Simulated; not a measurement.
# Bi4Zn4, PBE: a self-consistent calculation at fixed positions

Program: an electronic-structure code (development build), plane waves with its own PAW datasets. The cell is strained, with displaced atoms. It was generated, and needn't be a real material.

## Input

Lengths are in Å, energies in eV and positions fractional. Keys for the starting density, mixing and convergence are left out.

```yaml
crystal:
  lattice:
    - [6.775704, 3.905904, 0.002317]
    - [-2.263918, 3.915171, -0.000246]
    - [2.257959, 3.911272, 7.270897]
  atoms:
    - { symbol: Bi, position: [0.484166, 0.881729, 0.376635] }
    - { symbol: Bi, position: [0.986961, 0.309848, 0.379182] }
    - { symbol: Bi, position: [0.427013, 0.031086, 0.876489] }
    - { symbol: Bi, position: [0.900337, 0.49266, 0.898588] }
    - { symbol: Zn, position: [0.186954, 0.514214, 0.019837] }
    - { symbol: Zn, position: [0.673031, 0.005216, 0.991528] }
    - { symbol: Zn, position: [0.059371, 0.744209, 0.522544] }
    - { symbol: Zn, position: [0.58526, 0.227937, 0.490373] }
kpoints:
  mp_grid: { grid: [3, 4, 3], shift: [0.0, 0.0, 0.0] }
magnetization:
  spin_polarized: false
scf:
  occupations: { method: fermi_dirac, width: 0.0241 }
  lower_state_search: "off"
hamiltonian:
  pseudopotentials: { kind: paw }
  xc: pbe
basis:
  ecutwfc: 420
```

## Result

- Free energy: -62859.3366 eV per cell, -7857.4171 eV per atom (its zero depends on the PAW datasets)
- Energy extrapolated to zero smearing: -62859.3295 eV per cell
- Valence electrons: 108
- k-points at the start of the run: 19
- Spin: not polarised

Electrons near each atom are the smooth valence density's integral over a sphere (radii in Å: Bi 1.40, Zn 1.40). The spheres may overlap, only waves up to 11 Å⁻¹ are summed, and the values aren't ionic charges.

| Atom | Electrons |
|---|---|
| Bi 1 | 12.88 |
| Bi 2 | 12.89 |
| Bi 3 | 12.92 |
| Bi 4 | 12.86 |
| Zn 5 | 11.19 |
| Zn 6 | 11.33 |
| Zn 7 | 11.13 |
| Zn 8 | 11.31 |

Long-wave Fourier components of the smooth valence density, as its integral over the cell times exp(-iG·r), in electrons:

| h k l | d, Å | Re | Im |
|---|---|---|---|
| 0 0 1 | 7.270 | 1.07 | -1.11 |
| 1 0 1 | 6.889 | -3.18 | -0.37 |
| 1 0 0 | 6.886 | -1.18 | 2.84 |
| 0 1 0 | 4.319 | 4.81 | -4.63 |
| 0 1 1 | 4.318 | -6.66 | 0.54 |
| 1 0 2 | 4.121 | -3.62 | -3.08 |
| 1 0 -1 | 4.119 | -0.12 | 0.31 |
| 1 -1 0 | 3.917 | -47.7 | 3.94 |
| 1 1 1 | 3.913 | -26.4 | 0.89 |
| 2 0 1 | 3.910 | -39.5 | 4.59 |
| 0 0 2 | 3.635 | 39.8 | 34.5 |
| 1 -1 1 | 3.449 | 14.9 | 11.7 |
| 1 -1 -1 | 3.448 | -20.1 | 14.9 |
| 1 1 2 | 3.446 | 22.9 | 6.34 |

This state isn't known to be the ground state.
